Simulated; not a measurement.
# NiC2N2Se2CuKNa2O2, PBEsol: a self-consistent calculation at fixed positions

Program: an electronic-structure code (development build), plane waves with its own PAW datasets. The cell is a stack of two films. It was generated, and needn't be a real material.

## Input

Lengths are in Å, energies in eV and positions fractional. Keys for the starting density, mixing and convergence are left out.

```yaml
crystal:
  lattice:
    - [4.101945, 0.008255, 0.009577]
    - [2.039529, -5.679062, 0.007502]
    - [0.024494, -0.005006, 10.495065]
  atoms:
    - { symbol: Ni, position: [0.353034, 0.27228, 0.48473], spin: 2.0 }
    - { symbol: C, position: [0.106569, 0.801874, 0.374586], spin: 0.0 }
    - { symbol: C, position: [0.490792, 0.041577, 0.075283], spin: 0.0 }
    - { symbol: "N", position: [0.17578, 0.609252, 0.398247], spin: 0.0 }
    - { symbol: "N", position: [0.342446, 0.258804, 0.041764], spin: 0.0 }
    - { symbol: Se, position: [0.938598, 0.123199, 0.346219], spin: 0.0 }
    - { symbol: Se, position: [0.623172, 0.755592, 0.103474], spin: 0.0 }
    - { symbol: Cu, position: [0.387501, 0.579449, 0.921197], spin: 1.0 }
    - { symbol: K, position: [0.016579, 0.291699, 0.751725], spin: 0.0 }
    - { symbol: Na, position: [0.707795, 0.957961, 0.827149], spin: 0.0 }
    - { symbol: Na, position: [0.293066, 0.813217, 0.612944], spin: 0.0 }
    - { symbol: O, position: [0.269059, 0.826044, 0.858025], spin: 0.0 }
    - { symbol: O, position: [0.685847, 0.00263, 0.576124], spin: 0.0 }
kpoints:
  mp_grid: { grid: [5, 3, 2], shift: [0.5, 0.5, 0.0] }
magnetization:
  spin_polarized: true
scf:
  occupations: { method: fermi_dirac }
hamiltonian:
  pseudopotentials: { kind: paw }
  xc: pbesol
basis:
  ecutwfc: 420
```

## Result

- Free energy: -30075.5578 eV per cell, -2313.5044 eV per atom (its zero depends on the PAW datasets)
- Energy extrapolated to zero smearing: -30075.4797 eV per cell
- Valence electrons: 126
- k-points at the start of the run: 16
- Spin: collinear
- Total spin moment of the cell: about 1.6 μB

Electrons near each atom are the smooth valence density's integral over a sphere (radii in Å: Ni 1.38, C 1.06, N 1.02, Se 1.40, Cu 1.40, K 1.40, Na 1.40, O 0.95). The spheres may overlap, only waves up to 11 Å⁻¹ are summed, and the values aren't ionic charges. The spin moments are the program's own, from other spheres that don't overlap.

| Atom | Electrons | Spin moment, μB |
|---|---|---|
| Ni 1 | 17.38 | 0.96 |
| C 2 | 4.84 | -0.01 |
| C 3 | 4.54 | 0.00 |
| N 4 | 5.40 | 0.02 |
| N 5 | 4.98 | 0.00 |
| Se 6 | 15.11 | 0.09 |
| Se 7 | 15.50 | 0.00 |
| Cu 8 | 19.63 | 0.01 |
| K 9 | 7.87 | 0.00 |
| Na 10 | 8.49 | 0.00 |
| Na 11 | 8.35 | 0.00 |
| O 12 | 5.83 | 0.01 |
| O 13 | 5.48 | 0.23 |

Long-wave Fourier components of the smooth valence density, as its integral over the cell times exp(-iG·r), in electrons:

| h k l | d, Å | Re | Im |
|---|---|---|---|
| 0 0 1 | 10.495 | -0.06 | 5.48 |
| 0 1 0 | 5.683 | 11.0 | 4.35 |
| 0 0 2 | 5.247 | 22.9 | 19.3 |
| 0 1 1 | 5.000 | -20.1 | 24.8 |
| 0 1 -1 | 4.995 | -7.45 | 32.4 |
| 1 0 0 | 3.863 | -19.9 | -18.7 |
| 0 1 2 | 3.857 | -2.22 | -9.72 |
| 0 1 -2 | 3.853 | -21.3 | 4.97 |
| 1 1 0 | 3.853 | 6.89 | 6.88 |
| 1 0 1 | 3.630 | -10.8 | 0.71 |
| 1 1 1 | 3.623 | -1.01 | -7.52 |
| 1 0 -1 | 3.621 | -29.1 | 16.7 |
| 1 1 -1 | 3.612 | 3.57 | -17.6 |
| 0 0 3 | 3.498 | -7.99 | -6.52 |

This state isn't known to be the ground state.
